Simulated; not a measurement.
# Hf2Ni4Sn2, r2SCAN +U: a self-consistent calculation at fixed positions

Program: an electronic-structure code (development build), plane waves with its own PAW datasets. The cell is disordered. It was generated, and needn't be a real material.

## Input

Lengths are in Å, energies in eV and positions fractional. Keys for the starting density, mixing and convergence are left out.

```yaml
crystal:
  lattice:
    - [4.168146, -0.124353, 0.07605]
    - [-0.211626, 5.610278, -0.722239]
    - [0.119784, 0.107604, 5.437619]
  atoms:
    - { symbol: Hf, position: [0.498848, 0.635833, 0.911624] }
    - { symbol: Hf, position: [0.381121, 0.030164, 0.586213] }
    - { symbol: Ni, position: [0.973171, 0.198507, 0.294363] }
    - { symbol: Ni, position: [0.789523, 0.761063, 0.330244] }
    - { symbol: Ni, position: [0.022146, 0.911577, 0.965749] }
    - { symbol: Ni, position: [0.260151, 0.567436, 0.354582] }
    - { symbol: Sn, position: [0.485254, 0.19446, 0.068202] }
    - { symbol: Sn, position: [0.985314, 0.38822, 0.707014] }
kpoints:
  mp_grid: { grid: [4, 3, 4], shift: [0.5, 0.0, 0.5] }
magnetization:
  spin_polarized: false
scf:
  occupations: { method: fermi_dirac, width: 0.1464 }
  lower_state_search: "off"
hamiltonian:
  pseudopotentials: { kind: paw }
  xc: r2scan
  hubbard:
    projectors: all-electron-ortho-atomic
    sites: [{ species: Ni, l: d, u_eff: 4.14 }]
basis:
  ecutwfc: 500
```

## Result

- Free energy: -66915.3073 eV per cell, -8364.4134 eV per atom (its zero depends on the PAW datasets)
- Energy extrapolated to zero smearing: -66915.1173 eV per cell
- Valence electrons: 152
- k-points at the start of the run: 24
- Spin: not polarised

Electrons near each atom are the smooth valence density's integral over a sphere (radii in Å: Hf 1.40, Ni 1.38, Sn 1.40). The spheres may overlap, only waves up to 11 Å⁻¹ are summed, and the values aren't ionic charges.

| Atom | Electrons |
|---|---|
| Hf 1 | 24.24 |
| Hf 2 | 24.07 |
| Ni 3 | 18.26 |
| Ni 4 | 17.80 |
| Ni 5 | 18.06 |
| Ni 6 | 17.96 |
| Sn 7 | 12.70 |
| Sn 8 | 12.73 |

Eigenvalues of the Hubbard occupation matrices (for one spin):

- Ni 3 3d: 0.86 0.89 0.90 0.93 0.96
- Ni 4 3d: 0.86 0.89 0.91 0.92 0.93
- Ni 5 3d: 0.87 0.88 0.91 0.91 0.94
- Ni 6 3d: 0.87 0.89 0.91 0.92 0.94

Long-wave Fourier components of the smooth valence density, as the integral over the cell of the density times exp(-iG·r), in electrons:

| h k l | d, Å | Re | Im |
|---|---|---|---|
| 0 1 0 | 5.615 | 7.81 | 10.7 |
| 0 0 1 | 5.405 | 0.84 | -9.88 |
| 1 0 0 | 4.159 | -2.34 | -14.2 |
| 0 1 -1 | 4.119 | -2.87 | 7.61 |
| 0 1 1 | 3.702 | -4.61 | 12.6 |
| 1 -1 0 | 3.451 | 14.1 | 11.7 |
| 1 0 1 | 3.349 | 3.35 | -8.43 |
| 1 0 -1 | 3.245 | -14.4 | 26.3 |
| 1 1 0 | 3.242 | -0.31 | -11.5 |
| 1 -1 1 | 3.039 | 40.2 | -17.2 |
| 1 1 -1 | 2.826 | 12.6 | 6.79 |
| 0 2 0 | 2.808 | -0.51 | -24.1 |
| 1 -1 -1 | 2.794 | 8.14 | 7.79 |
| 1 1 1 | 2.737 | 51.0 | 1.37 |

This state isn't known to be the ground state. Spin polarisation was switched off, and a magnetic state may lie much lower.
